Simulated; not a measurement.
# P4Tl4O16, PBE: a self-consistent calculation at fixed positions

Program: an electronic-structure code (development build), plane waves with its own PAW datasets. The cell is a slab in vacuum. It was generated, and needn't be a real material.

## Input

Lengths are in Å, energies in eV and positions fractional. Keys for the starting density, mixing and convergence are left out.

```yaml
crystal:
  lattice:
    - [4.904394, 0.0, 0.0]
    - [1.845344, -8.460342, 0.0]
    - [0.0, 0.0, 23.50984675]
  atoms:
    - { symbol: P, position: [0.571712, 0.474646, 0.46446016] }
    - { symbol: P, position: [0.827357, 0.760336, 0.62669052] }
    - { symbol: P, position: [0.808991, 0.912978, 0.4316654] }
    - { symbol: P, position: [0.064532, 0.194141, 0.59370023] }
    - { symbol: Tl, position: [0.196057, 0.199345, 0.44745539] }
    - { symbol: Tl, position: [0.464019, 0.47041, 0.61441357] }
    - { symbol: Tl, position: [0.041891, 0.550952, 0.36537143] }
    - { symbol: Tl, position: [0.310178, 0.834874, 0.53390931] }
    - { symbol: O, position: [0.876345, 0.44954, 0.44824595] }
    - { symbol: O, position: [0.150678, 0.727711, 0.60778982] }
    - { symbol: O, position: [0.485279, 0.944976, 0.45332953] }
    - { symbol: O, position: [0.738597, 0.228815, 0.61441427] }
    - { symbol: O, position: [0.834561, 0.813927, 0.37422427] }
    - { symbol: O, position: [0.093007, 0.099555, 0.53630145] }
    - { symbol: O, position: [0.2507, 0.290696, 0.36155063] }
    - { symbol: O, position: [0.522949, 0.580472, 0.52181024] }
    - { symbol: O, position: [0.496656, 0.310033, 0.48058967] }
    - { symbol: O, position: [0.735902, 0.595582, 0.6364525] }
    - { symbol: O, position: [0.97671, 0.818141, 0.47362852] }
    - { symbol: O, position: [0.262494, 0.107733, 0.63844937] }
    - { symbol: O, position: [0.896084, 0.066229, 0.42134438] }
    - { symbol: O, position: [0.156661, 0.357181, 0.58104988] }
    - { symbol: O, position: [0.378256, 0.566055, 0.41885412] }
    - { symbol: O, position: [0.647367, 0.858248, 0.58119811] }
kpoints:
  mp_grid: { grid: [4, 2, 1], shift: [0.5, 0.0, 0.0] }
magnetization:
  spin_polarized: false
scf:
  occupations: { method: cold, width: 0.0171 }
  lower_state_search: "off"
hamiltonian:
  pseudopotentials: { kind: paw }
  xc: pbe
efield:
  axis: 3
  dipole_correction: true
basis:
  ecutwfc: 420
```

## Result

- Free energy: -57867.3711 eV per cell, -2411.1405 eV per atom (its zero depends on the PAW datasets)
- Energy extrapolated to zero smearing: -57867.3705 eV per cell
- Valence electrons: 168
- k-points at the start of the run: 4
- Spin: not polarised

Electrons near each atom are the smooth valence density's integral over a sphere (radii in Å: P 1.39, Tl 1.40, O 0.95). The spheres may overlap, only waves up to 11 Å⁻¹ are summed, and the values aren't ionic charges.

| Atom | Electrons |
|---|---|
| P 1 | 9.25 |
| P 2 | 7.59 |
| P 3 | 9.90 |
| P 4 | 8.95 |
| Tl 5 | 11.28 |
| Tl 6 | 11.35 |
| Tl 7 | 11.17 |
| Tl 8 | 11.32 |
| O 9 | 5.90 |
| O 10 | 5.77 |
| O 11 | 5.76 |
| O 12 | 5.69 |
| O 13 | 5.73 |
| O 14 | 5.82 |
| O 15 | 5.38 |
| O 16 | 5.80 |
| O 17 | 5.83 |
| O 18 | 5.84 |
| O 19 | 6.01 |
| O 20 | 5.77 |
| O 21 | 5.91 |
| O 22 | 5.79 |
| O 23 | 5.90 |
| O 24 | 5.87 |

Long-wave Fourier components of the smooth valence density, as its integral over the cell times exp(-iG·r), in electrons:

| h k l | d, Å | Re | Im |
|---|---|---|---|
| 0 0 1 | 23.510 | -140 | 5.31 |
| 0 0 2 | 11.755 | 73.5 | -6.44 |
| 0 1 0 | 8.460 | -11.1 | 0.75 |
| 0 1 1 | 7.961 | 4.78 | 0.55 |
| 0 1 -1 | 7.961 | 6.57 | -1.61 |
| 0 0 3 | 7.837 | -3.95 | 1.49 |
| 0 1 2 | 6.867 | 9.18 | -0.14 |
| 0 1 -2 | 6.867 | 3.94 | 0.39 |
| 0 0 4 | 5.878 | -35.9 | 8.11 |
| 0 1 3 | 5.749 | -22.4 | -2.17 |
| 0 1 -3 | 5.749 | -11.2 | 1.96 |
| 0 1 4 | 4.827 | 27.5 | 4.31 |
| 0 1 -4 | 4.827 | 8.24 | -2.56 |
| 1 0 0 | 4.792 | 4.42 | -15.7 |

This state isn't known to be the ground state.
